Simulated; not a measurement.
# Y3F9, a composed functional: a self-consistent calculation at fixed positions

Program: an electronic-structure code (development build), plane waves with its own PAW datasets. The cell is a slab in vacuum. It was generated, and needn't be a real material.

## Input

Lengths are in Å, energies in eV and positions fractional. Keys for the starting density, mixing and convergence are left out.

```yaml
crystal:
  lattice:
    - [5.562478, 0.0, 0.0]
    - [-0.130251, -7.770598, 0.0]
    - [0.0, 0.0, 19.14331708]
  atoms:
    - { symbol: "Y", position: [0.000992, 0.137671, 0.54892205] }
    - { symbol: "Y", position: [0.481036, 0.345238, 0.45011896] }
    - { symbol: "Y", position: [0.480131, 0.88816, 0.44401918] }
    - { symbol: F, position: [0.514266, 0.116139, 0.54798161] }
    - { symbol: F, position: [0.269117, 0.113996, 0.44912747] }
    - { symbol: F, position: [0.27469, 0.84651, 0.54373776] }
    - { symbol: F, position: [0.224264, 0.609339, 0.44578286] }
    - { symbol: F, position: [0.214549, 0.339886, 0.54907753] }
    - { symbol: F, position: [0.747146, 0.398879, 0.55589553] }
    - { symbol: F, position: [0.690499, 0.620727, 0.446457] }
    - { symbol: F, position: [0.754977, 0.894175, 0.55598082] }
    - { symbol: F, position: [0.763991, 0.111214, 0.46419415] }
kpoints:
  mp_grid: { grid: [3, 3, 1], shift: [0.5, 0.5, 0.0] }
magnetization:
  spin_polarized: false
scf:
  occupations: { method: fermi_dirac }
  lower_state_search: "off"
hamiltonian:
  pseudopotentials: { kind: paw }
  xc: { exchange: b88, correlation: lda }
efield:
  axis: 3
  dipole_correction: true
basis:
  ecutwfc: 420
```

## Result

- Free energy: -19104.9484 eV per cell, -1592.0790 eV per atom (its zero depends on the PAW datasets)
- Energy extrapolated to zero smearing: -19104.9035 eV per cell
- Valence electrons: 96
- k-points at the start of the run: 5
- Spin: not polarised

Electrons near each atom are the smooth valence density's integral over a sphere (radii in Å: Y 1.40, F 0.96). The spheres may overlap, only waves up to 11 Å⁻¹ are summed, and the values aren't ionic charges.

| Atom | Electrons |
|---|---|
| Y 1 | 8.94 |
| Y 2 | 8.66 |
| Y 3 | 8.73 |
| F 4 | 6.71 |
| F 5 | 6.81 |
| F 6 | 6.65 |
| F 7 | 6.65 |
| F 8 | 6.77 |
| F 9 | 6.64 |
| F 10 | 6.67 |
| F 11 | 6.66 |
| F 12 | 6.79 |

Long-wave Fourier components of the smooth valence density, as its integral over the cell times exp(-iG·r), in electrons:

| h k l | d, Å | Re | Im |
|---|---|---|---|
| 0 0 1 | 19.143 | -90.2 | -0.90 |
| 0 0 2 | 9.572 | 74.1 | 1.34 |
| 0 1 0 | 7.771 | 12.8 | -12.6 |
| 0 1 1 | 7.200 | -8.37 | 15.1 |
| 0 1 -1 | 7.200 | -16.1 | 9.07 |
| 0 0 3 | 6.381 | -50.8 | -1.17 |
| 0 1 2 | 6.033 | 3.68 | -16.2 |
| 0 1 -2 | 6.033 | 17.7 | -5.04 |
| 1 0 0 | 5.562 | -15.7 | -1.41 |
| 1 0 1 | 5.341 | 12.2 | 7.47 |
| 1 0 -1 | 5.341 | 17.1 | -4.71 |
| 0 1 3 | 4.931 | 0.42 | 15.7 |
| 0 1 -3 | 4.931 | -17.3 | 1.12 |
| 1 0 2 | 4.809 | -7.50 | -12.3 |

This state isn't known to be the ground state.
